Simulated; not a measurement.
# Ti3O12Sr4, r2SCAN +U: a self-consistent calculation at fixed positions

Program: an electronic-structure code (development build), plane waves with its own PAW datasets. The cell is a crystal's, with a point defect. It was generated, and needn't be a real material.

## Input

Lengths are in Å, energies in eV and positions fractional. Keys for the starting density, mixing and convergence are left out.

```yaml
crystal:
  lattice:
    - [3.92208138, 3.92208138, 0.0]
    - [-3.92208138, 3.92208138, 0.0]
    - [0.0, 0.0, 7.84416277]
  atoms:
    - { symbol: Ti, position: [0.0, 0.0, 0.5] }
    - { symbol: Ti, position: [0.5, 0.5, 0.0] }
    - { symbol: Ti, position: [0.5, 0.5, 0.5] }
    - { symbol: O, position: [0.25, 0.75, 0.0], spin: 1.0 }
    - { symbol: O, position: [0.25, 0.75, 0.5] }
    - { symbol: O, position: [0.75, 0.25, 0.0] }
    - { symbol: O, position: [0.75, 0.25, 0.5] }
    - { symbol: O, position: [0.25, 0.25, 0.0] }
    - { symbol: O, position: [0.25, 0.25, 0.5] }
    - { symbol: O, position: [0.75, 0.75, 0.0] }
    - { symbol: O, position: [0.75, 0.75, 0.5] }
    - { symbol: O, position: [0.0, 0.0, 0.25], spin: 1.0 }
    - { symbol: O, position: [0.0, 0.0, 0.75] }
    - { symbol: O, position: [0.5, 0.5, 0.25] }
    - { symbol: O, position: [0.5, 0.5, 0.75] }
    - { symbol: Sr, position: [0.5, 0.0, 0.25] }
    - { symbol: Sr, position: [0.5, 0.0, 0.75] }
    - { symbol: Sr, position: [0.0, 0.5, 0.25] }
    - { symbol: Sr, position: [0.0, 0.5, 0.75] }
kpoints:
  mp_grid: { grid: [3, 3, 3], shift: [0.0, 0.0, 0.5] }
magnetization:
  spin_polarized: true
scf:
  occupations: { method: gaussian, width: 0.0132 }
hamiltonian:
  pseudopotentials: { kind: paw }
  xc: r2scan
  hubbard:
    projectors: all-electron-ortho-atomic
    sites: [{ species: O, l: p, u_eff: 8.74 }]
basis:
  ecutwfc: 500
total_charge: -2
```

## Result

- Free energy: -28527.5396 eV per cell, -1501.4495 eV per atom (its zero depends on the PAW datasets)
- Energy extrapolated to zero smearing: -28527.5396 eV per cell
- Valence electrons: 150
- k-points at the start of the run: 10
- Spin: collinear
- Total spin moment of the cell: about 2.0 μB

Electrons near each atom are the smooth valence density's integral over a sphere (radii in Å: Ti 1.40, O 0.95, Sr 1.40). The spheres may overlap, only waves up to 11 Å⁻¹ are summed, and the values aren't ionic charges. The spin moments are the program's own, from other spheres that don't overlap.

| Atom | Electrons | Spin moment, μB |
|---|---|---|
| Ti 1 | 11.86 | -0.01 |
| Ti 2 | 11.87 | -0.44 |
| Ti 3 | 11.81 | -0.01 |
| O 4 | 5.73 | 0.26 |
| O 5 | 5.91 | 0.00 |
| O 6 | 5.57 | 0.76 |
| O 7 | 5.91 | 0.00 |
| O 8 | 5.62 | 0.61 |
| O 9 | 5.91 | 0.00 |
| O 10 | 5.62 | 0.61 |
| O 11 | 5.91 | 0.00 |
| O 12 | 5.78 | 0.03 |
| O 13 | 5.78 | 0.03 |
| O 14 | 5.92 | 0.01 |
| O 15 | 5.92 | 0.01 |
| Sr 16 | 8.02 | -0.01 |
| Sr 17 | 8.02 | -0.01 |
| Sr 18 | 8.02 | -0.01 |
| Sr 19 | 8.02 | -0.01 |

Long-wave Fourier components of the smooth valence density, as its integral over the cell times exp(-iG·r), in electrons:

| h k l | d, Å | Re | Im |
|---|---|---|---|
| 0 0 1 | 7.844 | -10.7 | 0.00 |
| 0 1 0 | 5.547 | -9.50 | 0.20 |
| 1 0 0 | 5.547 | -9.50 | -0.20 |
| 0 1 1 | 4.529 | -9.02 | 0.23 |
| 0 1 -1 | 4.529 | -9.02 | 0.23 |
| 1 0 1 | 4.529 | -9.02 | -0.23 |
| 1 0 -1 | 4.529 | -9.02 | -0.23 |
| 0 0 2 | 3.922 | 21.6 | 0.00 |
| 1 1 0 | 3.922 | 22.4 | 0.00 |
| 1 -1 0 | 3.922 | 22.2 | 0.00 |
| 1 1 1 | 3.508 | -7.73 | 0.00 |
| 1 1 -1 | 3.508 | -7.73 | 0.00 |
| 1 -1 1 | 3.508 | -7.82 | 0.00 |
| 1 -1 -1 | 3.508 | -7.82 | 0.00 |

This state isn't known to be the ground state.
